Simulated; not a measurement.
# CaMgC2O6, r2SCAN: a self-consistent calculation at fixed positions

Program: an electronic-structure code (development build), plane waves with its own PAW datasets. The cell is strained, with displaced atoms. It was generated, and needn't be a real material.

## Input

Lengths are in Å, energies in eV and positions fractional. Keys for the starting density, mixing and convergence are left out.

```yaml
crystal:
  lattice:
    - [2.275909, 4.016837, -0.009329]
    - [-2.378686, 4.076176, -0.008166]
    - [0.03296, -2.708945, 5.168626]
  atoms:
    - { symbol: Ca, position: [0.993865, 0.987706, 0.993139] }
    - { symbol: Mg, position: [0.515396, 0.490693, 0.5002] }
    - { symbol: C, position: [0.224338, 0.256818, 0.727137] }
    - { symbol: C, position: [0.772425, 0.73472, 0.273454] }
    - { symbol: O, position: [0.483053, 0.956528, 0.718708] }
    - { symbol: O, position: [0.289904, 0.472914, 0.725865] }
    - { symbol: O, position: [0.967845, 0.266714, 0.719146] }
    - { symbol: O, position: [0.500296, 0.041243, 0.258695] }
    - { symbol: O, position: [0.699336, 0.516503, 0.266803] }
    - { symbol: O, position: [0.035091, 0.738336, 0.251567] }
kpoints:
  mp_grid: { grid: [5, 5, 4], shift: [0.0, 0.0, 0.0] }
magnetization:
  spin_polarized: false
scf:
  occupations: { method: tetrahedron }
  lower_state_search: "off"
hamiltonian:
  pseudopotentials: { kind: paw }
  xc: r2scan
basis:
  ecutwfc: 500
```

## Result

- Free energy: -7668.5029 eV per cell, -766.8503 eV per atom (its zero depends on the PAW datasets)
- Valence electrons: 64
- k-points at the start of the run: 51
- Spin: not polarised

Electrons near each atom are the smooth valence density's integral over a sphere (radii in Å: Ca 1.40, Mg 1.40, C 1.06, O 0.95). The spheres may overlap, only waves up to 11 Å⁻¹ are summed, and the values aren't ionic charges.

| Atom | Electrons |
|---|---|
| Ca 1 | 8.66 |
| Mg 2 | 9.99 |
| C 3 | 6.92 |
| C 4 | 6.01 |
| O 5 | 6.05 |
| O 6 | 6.18 |
| O 7 | 6.30 |
| O 8 | 5.96 |
| O 9 | 6.14 |
| O 10 | 6.05 |

Long-wave Fourier components of the smooth valence density, as the integral over the cell of the density times exp(-iG·r), in electrons:

| h k l | d, Å | Re | Im |
|---|---|---|---|
| 0 0 1 | 5.163 | -5.55 | 0.14 |
| 0 1 0 | 3.943 | -2.43 | -0.19 |
| 1 1 -1 | 3.918 | -3.09 | 2.48 |
| 1 0 0 | 3.862 | -3.49 | 0.26 |
| 0 1 -1 | 3.611 | 1.15 | 1.55 |
| 1 1 0 | 3.579 | 2.55 | -0.20 |
| 1 0 -1 | 3.551 | 2.11 | -1.01 |
| 0 1 1 | 2.806 | 23.4 | 1.66 |
| 1 1 -2 | 2.803 | 21.6 | -0.89 |
| 1 0 1 | 2.775 | 22.9 | 0.26 |
| 0 0 2 | 2.581 | -15.2 | -2.54 |
| 0 1 -2 | 2.469 | 1.56 | 0.15 |
| 1 1 1 | 2.454 | 1.96 | 1.26 |
| 1 0 -2 | 2.450 | 2.56 | 1.20 |

This state isn't known to be the ground state.
